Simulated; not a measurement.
# O2La2S3, PBE: a self-consistent calculation at fixed positions

Program: an electronic-structure code (development build), plane waves with its own PAW datasets. The cell is a crystal's, with a point defect. It was generated, and needn't be a real material.

## Input

Lengths are in Å, energies in eV and positions fractional. Keys for the starting density, mixing and convergence are left out.

```yaml
crystal:
  lattice:
    - [4.153012, -0.073403, 0.002639]
    - [-0.073403, 4.026706, -0.02664]
    - [0.004553, -0.04596, 7.302241]
  atoms:
    - { symbol: O, position: [0.757476, 0.277283, 0.004669] }
    - { symbol: O, position: [0.268122, 0.745319, 0.003876] }
    - { symbol: La, position: [0.250733, 0.263068, 0.22757] }
    - { symbol: La, position: [0.745815, 0.736865, 0.774994] }
    - { symbol: S, position: [0.243698, 0.249283, 0.651819] }
    - { symbol: S, position: [0.749804, 0.746288, 0.3519] }
    - { symbol: S, position: [0.709399, 0.175048, 0.466873] }
kpoints:
  mp_grid: { grid: [4, 5, 3], shift: [0.5, 0.0, 0.5] }
magnetization:
  spin_polarized: false
scf:
  occupations: { method: fermi_dirac }
  lower_state_search: "off"
hamiltonian:
  pseudopotentials: { kind: paw }
  xc: pbe
basis:
  ecutwfc: 420
```

## Result

- Free energy: -16346.1998 eV per cell, -2335.1714 eV per atom (its zero depends on the PAW datasets)
- Energy extrapolated to zero smearing: -16346.1160 eV per cell
- Valence electrons: 52
- k-points at the start of the run: 30
- Spin: not polarised

Electrons near each atom are the smooth valence density's integral over a sphere (radii in Å: O 0.95, La 1.40, S 1.32). The spheres may overlap, only waves up to 11 Å⁻¹ are summed, and the values aren't ionic charges.

| Atom | Electrons |
|---|---|
| O 1 | 5.50 |
| O 2 | 5.51 |
| La 3 | 8.27 |
| La 4 | 8.17 |
| S 5 | 5.37 |
| S 6 | 5.75 |
| S 7 | 5.93 |

Long-wave Fourier components of the smooth valence density, as its integral over the cell times exp(-iG·r), in electrons:

| h k l | d, Å | Re | Im |
|---|---|---|---|
| 0 0 1 | 7.302 | 3.17 | -1.30 |
| 1 0 0 | 4.151 | -1.38 | 3.61 |
| 0 1 0 | 4.024 | -0.39 | -3.36 |
| 0 0 2 | 3.651 | 0.88 | 1.02 |
| 1 0 1 | 3.610 | -3.88 | -2.88 |
| 1 0 -1 | 3.607 | 4.60 | -3.27 |
| 0 1 -1 | 3.544 | 2.91 | 3.20 |
| 0 1 1 | 3.506 | -7.84 | 2.76 |
| 1 -1 0 | 2.943 | 1.63 | 0.76 |
| 1 1 0 | 2.839 | -1.69 | 0.09 |
| 1 0 2 | 2.743 | -7.61 | 1.69 |
| 1 0 -2 | 2.740 | 6.36 | 2.45 |
| 1 -1 1 | 2.739 | -7.44 | 0.28 |
| 0 1 -2 | 2.721 | 5.78 | -1.86 |

This state isn't known to be the ground state.
